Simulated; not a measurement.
# C8Ca4, r2SCAN: a self-consistent calculation at fixed positions

Program: an electronic-structure code (development build), plane waves with its own PAW datasets. The cell is strained, with displaced atoms. It was generated, and needn't be a real material.

## Input

Lengths are in Å, energies in eV and positions fractional. Keys for the starting density, mixing and convergence are left out.

```yaml
crystal:
  lattice:
    - [4.17971245, 5.95578919, 0.08574622]
    - [4.18848972, -5.97663311, 0.02067321]
    - [0.12056269, 0.21325853, -3.81750685]
  atoms:
    - { symbol: C, position: [0.32423827, 0.07511377, 0.80497437] }
    - { symbol: C, position: [0.68656238, 0.92198783, 0.18766646] }
    - { symbol: Ca, position: [0.52013018, 0.23197658, 0.31353486] }
    - { symbol: Ca, position: [0.47048439, 0.75763578, 0.72270458] }
    - { symbol: Ca, position: [0.00919648, 0.78505174, 0.19187969] }
    - { symbol: Ca, position: [0.03121407, 0.22993812, 0.75495011] }
    - { symbol: C, position: [0.17960105, 0.93178769, 0.69005356] }
    - { symbol: C, position: [0.8340931, 0.06013226, 0.3140548] }
    - { symbol: C, position: [0.75735322, 0.41690593, 0.6931344] }
    - { symbol: C, position: [0.26612396, 0.567388, 0.31313702] }
    - { symbol: C, position: [0.75158677, 0.59269146, 0.81776132] }
    - { symbol: C, position: [0.25493681, 0.4325042, 0.18004324] }
kpoints:
  mp_grid: { grid: [3, 3, 5], shift: [0.5, 0.0, 0.5] }
magnetization:
  spin_polarized: false
scf:
  occupations: { method: fermi_dirac }
  lower_state_search: "off"
hamiltonian:
  pseudopotentials: { kind: paw }
  xc: r2scan
basis:
  ecutwfc: 500
```

## Result

- Free energy: -9297.0799 eV per cell, -774.7567 eV per atom (its zero depends on the PAW datasets)
- Energy extrapolated to zero smearing: -9297.0799 eV per cell
- Valence electrons: 72
- k-points at the start of the run: 23
- Spin: not polarised

Electrons near each atom are the smooth valence density's integral over a sphere (radii in Å: C 1.06, Ca 1.40). The spheres may overlap, only waves up to 11 Å⁻¹ are summed, and the values aren't ionic charges.

| Atom | Electrons |
|---|---|
| C 1 | 4.21 |
| C 2 | 4.14 |
| Ca 3 | 8.50 |
| Ca 4 | 8.51 |
| Ca 5 | 8.55 |
| Ca 6 | 8.51 |
| C 7 | 4.25 |
| C 8 | 4.18 |
| C 9 | 3.97 |
| C 10 | 4.78 |
| C 11 | 3.94 |
| C 12 | 4.75 |

Long-wave Fourier components of the smooth valence density, as its integral over the cell times exp(-iG·r), in electrons:

| h k l | d, Å | Re | Im |
|---|---|---|---|
| 0 1 0 | 6.861 | 4.57 | 0.33 |
| 1 0 0 | 6.835 | 0.12 | -2.66 |
| 1 -1 0 | 5.959 | 1.48 | 0.34 |
| 1 1 0 | 4.184 | 2.50 | 0.18 |
| 0 0 1 | 3.820 | -0.97 | 0.90 |
| 1 -2 0 | 3.594 | 1.22 | -1.55 |
| 2 -1 0 | 3.583 | 8.90 | -0.61 |
| 0 2 0 | 3.431 | -11.5 | 0.41 |
| 2 0 0 | 3.417 | 6.34 | -0.86 |
| 1 0 1 | 3.399 | 5.51 | -0.02 |
| 0 1 -1 | 3.357 | -0.52 | 3.79 |
| 0 1 1 | 3.318 | 0.13 | 3.01 |
| 1 -1 1 | 3.292 | -0.81 | -0.63 |
| 1 0 -1 | 3.273 | 2.16 | -0.17 |

This state isn't known to be the ground state.
